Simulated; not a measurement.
# Lu2Si2Au2, r2SCAN: a self-consistent calculation at fixed positions

Program: an electronic-structure code (development build), plane waves with its own PAW datasets. The cell is disordered. It was generated, and needn't be a real material.

## Input

Lengths are in Å, energies in eV and positions fractional. Keys for the starting density, mixing and convergence are left out.

```yaml
crystal:
  lattice:
    - [4.682851, -0.149629, 0.365761]
    - [0.445078, 4.664492, 0.805145]
    - [-0.06206, -0.362193, 5.10788]
  atoms:
    - { symbol: Lu, position: [0.251257, 0.026825, 0.543604] }
    - { symbol: Lu, position: [0.873343, 0.992282, 0.065694] }
    - { symbol: Si, position: [0.367644, 0.218987, 0.057687] }
    - { symbol: Si, position: [0.009462, 0.521219, 0.353862] }
    - { symbol: Au, position: [0.626832, 0.410461, 0.672529] }
    - { symbol: Au, position: [0.097351, 0.525484, 0.803087] }
kpoints:
  mp_grid: { grid: [4, 4, 4], shift: [0.5, 0.0, 0.0] }
magnetization:
  spin_polarized: false
scf:
  occupations: { method: fermi_dirac }
  lower_state_search: "off"
hamiltonian:
  pseudopotentials: { kind: paw }
  xc: r2scan
basis:
  ecutwfc: 500
```

## Result

- Free energy: -57091.4991 eV per cell, -9515.2499 eV per atom (its zero depends on the PAW datasets)
- Energy extrapolated to zero smearing: -57091.4404 eV per cell
- Valence electrons: 96
- k-points at the start of the run: 32
- Spin: not polarised

Electrons near each atom are the smooth valence density's integral over a sphere (radii in Å: Lu 1.40, Si 1.40, Au 1.40). The spheres may overlap, only waves up to 11 Å⁻¹ are summed, and the values aren't ionic charges.

| Atom | Electrons |
|---|---|
| Lu 1 | 23.17 |
| Lu 2 | 23.20 |
| Si 3 | 4.09 |
| Si 4 | 3.77 |
| Au 5 | 18.30 |
| Au 6 | 18.55 |

Long-wave Fourier components of the smooth valence density, as the integral over the cell of the density times exp(-iG·r), in electrons:

| h k l | d, Å | Re | Im |
|---|---|---|---|
| 0 0 1 | 5.087 | -2.31 | 23.1 |
| 0 1 0 | 4.720 | 11.5 | -10.4 |
| 1 0 0 | 4.678 | 17.1 | -5.80 |
| 0 1 1 | 3.634 | 6.93 | -17.7 |
| 1 0 1 | 3.553 | 26.8 | 18.2 |
| 1 1 0 | 3.443 | 9.64 | 2.75 |
| 1 0 -1 | 3.343 | 9.12 | 25.8 |
| 0 1 -1 | 3.309 | -3.39 | 28.9 |
| 1 -1 0 | 3.213 | 6.92 | -13.6 |
| 1 1 1 | 3.014 | 9.93 | 30.4 |
| 1 -1 -1 | 2.744 | -8.18 | 42.2 |
| 1 1 -1 | 2.712 | 0.56 | 32.3 |
| 1 -1 1 | 2.690 | 18.0 | 20.4 |
| 0 0 2 | 2.543 | 10.5 | -21.2 |

This state isn't known to be the ground state.
